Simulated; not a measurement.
# O6KClAs4, a composed functional: a self-consistent calculation at fixed positions

Program: an electronic-structure code (development build), plane waves with its own PAW datasets. The cell is strained, with displaced atoms. It was generated, and needn't be a real material.

## Input

Lengths are in Å, energies in eV and positions fractional. Keys for the starting density, mixing and convergence are left out.

```yaml
crystal:
  lattice:
    - [5.165234, 0.078768, -0.000172]
    - [-2.514402, 4.442864, 0.024049]
    - [-0.000291, 0.046783, 8.986937]
  atoms:
    - { symbol: O, position: [0.490994, 0.995346, 0.317328] }
    - { symbol: O, position: [0.499854, 0.498066, 0.319681] }
    - { symbol: O, position: [0.004628, 0.504283, 0.317971] }
    - { symbol: O, position: [0.999381, 0.502832, 0.686457] }
    - { symbol: O, position: [0.485766, 0.485162, 0.683591] }
    - { symbol: O, position: [0.484314, 0.994458, 0.682286] }
    - { symbol: K, position: [0.999979, 0.001219, 0.496174] }
    - { symbol: Cl, position: [0.012717, 0.996929, 0.998098] }
    - { symbol: As, position: [0.335462, 0.672434, 0.205847] }
    - { symbol: As, position: [0.664868, 0.328321, 0.204617] }
    - { symbol: As, position: [0.326532, 0.660739, 0.798624] }
    - { symbol: As, position: [0.659534, 0.333838, 0.799062] }
kpoints:
  mp_grid: { grid: [4, 4, 2], shift: [0.0, 0.0, 0.5] }
magnetization:
  spin_polarized: false
scf:
  occupations: { method: fermi_dirac }
  lower_state_search: "off"
hamiltonian:
  pseudopotentials: { kind: paw }
  xc: { exchange: pbe, correlation: none }
basis:
  ecutwfc: 420
```

## Result

- Free energy: -25186.8891 eV per cell, -2098.9074 eV per atom (its zero depends on the PAW datasets)
- Energy extrapolated to zero smearing: -25186.8891 eV per cell
- Valence electrons: 112
- k-points at the start of the run: 16
- Spin: not polarised

Electrons near each atom are the smooth valence density's integral over a sphere (radii in Å: O 0.95, K 1.40, Cl 1.28, As 1.40). The spheres may overlap, only waves up to 11 Å⁻¹ are summed, and the values aren't ionic charges.

| Atom | Electrons |
|---|---|
| O 1 | 5.82 |
| O 2 | 5.78 |
| O 3 | 5.76 |
| O 4 | 5.77 |
| O 5 | 5.80 |
| O 6 | 5.75 |
| K 7 | 7.79 |
| Cl 8 | 6.16 |
| As 9 | 15.15 |
| As 10 | 14.95 |
| As 11 | 15.04 |
| As 12 | 14.95 |

Long-wave Fourier components of the smooth valence density, as its integral over the cell times exp(-iG·r), in electrons:

| h k l | d, Å | Re | Im |
|---|---|---|---|
| 0 0 1 | 8.987 | 0.31 | -0.20 |
| 1 0 0 | 4.534 | -23.1 | -2.39 |
| 0 0 2 | 4.493 | -48.8 | 1.77 |
| 0 1 0 | 4.481 | -22.5 | -0.10 |
| 1 -1 0 | 4.416 | -22.7 | -1.44 |
| 1 0 1 | 4.056 | -3.00 | 0.39 |
| 1 0 -1 | 4.040 | -4.88 | -0.14 |
| 0 1 1 | 4.027 | -3.33 | -1.12 |
| 0 1 -1 | 3.993 | -4.59 | 1.08 |
| 1 -1 -1 | 3.972 | -4.63 | -1.23 |
| 1 -1 1 | 3.955 | -3.56 | 0.35 |
| 1 0 2 | 3.200 | 32.2 | 1.06 |
| 0 1 2 | 3.190 | 31.8 | -0.91 |
| 1 0 -2 | 3.183 | 32.0 | 0.92 |

This state isn't known to be the ground state.
